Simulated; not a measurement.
# TiO3Ba, a composed functional: a self-consistent calculation at fixed positions

Program: an electronic-structure code (development build), plane waves with its own PAW datasets. The cell is strained, with displaced atoms. It was generated, and needn't be a real material.

## Input

Lengths are in Å, energies in eV and positions fractional. Keys for the starting density, mixing and convergence are left out.

```yaml
crystal:
  lattice:
    - [3.957497, 0.018575, -0.025406]
    - [0.018575, 3.910676, 0.012017]
    - [-0.025619, 0.012118, 3.958395]
  atoms:
    - { symbol: Ti, position: [0.51205, 0.507132, 0.515306] }
    - { symbol: O, position: [0.501673, 0.998824, 0.485049] }
    - { symbol: O, position: [0.015219, 0.515164, 0.455652] }
    - { symbol: O, position: [0.508226, 0.503858, 0.977384] }
    - { symbol: Ba, position: [0.017083, 0.001082, 0.010463] }
kpoints:
  mp_grid: { grid: [3, 3, 3], shift: [0, 0, 0] }
magnetization:
  spin_polarized: false
scf:
  occupations: { method: cold, width: 0.2117 }
hamiltonian:
  pseudopotentials: { kind: paw }
  xc:
    exchange: pbe
    correlation: pbe
    exx: [{ coeff: 0.336, omega: 1.196 }, { coeff: 0.044 }]
basis:
  ecutwfc: 420
```

## Result

The hybrid ran on the mesh above. Its free energy and density were then corrected to a 5×5×5 mesh, by adding the change that a PBE run showed between the two meshes.

- Free energy: -10163.0837 eV per cell, -2032.6167 eV per atom (its zero depends on the PAW datasets)
- Valence electrons: 40
- k-points at the start of the run: 14
- Spin: not polarised

Electrons near each atom are the smooth valence density's integral over a sphere (radii in Å: Ti 1.40, O 0.95, Ba 1.40). The spheres may overlap, only waves up to 11 Å⁻¹ are summed, and the values aren't ionic charges.

| Atom | Electrons |
|---|---|
| Ti 1 | 11.98 |
| O 2 | 5.78 |
| O 3 | 5.76 |
| O 4 | 5.78 |
| Ba 5 | 7.49 |

Long-wave Fourier components of the smooth valence density, as its integral over the cell times exp(-iG·r), in electrons:

| h k l | d, Å | Re | Im |
|---|---|---|---|
| 0 0 1 | 3.958 | -8.31 | -0.68 |
| 1 0 0 | 3.957 | -8.50 | -0.09 |
| 0 1 0 | 3.910 | -8.45 | 1.01 |
| 1 0 -1 | 2.817 | 5.81 | 2.02 |
| 1 1 0 | 2.795 | 5.36 | -0.64 |
| 0 1 1 | 2.791 | 5.27 | -1.35 |
| 1 0 1 | 2.780 | 5.27 | -2.49 |
| 0 1 -1 | 2.773 | 5.08 | 0.04 |
| 1 -1 0 | 2.768 | 5.27 | -0.53 |
| 1 1 -1 | 2.288 | 6.51 | -2.75 |
| 1 -1 -1 | 2.283 | 6.78 | -2.46 |
| 1 1 1 | 2.278 | 7.02 | 1.80 |
| 1 -1 1 | 2.254 | 6.68 | 2.11 |
| 0 0 2 | 1.979 | 13.8 | 2.04 |

This state isn't known to be the ground state.
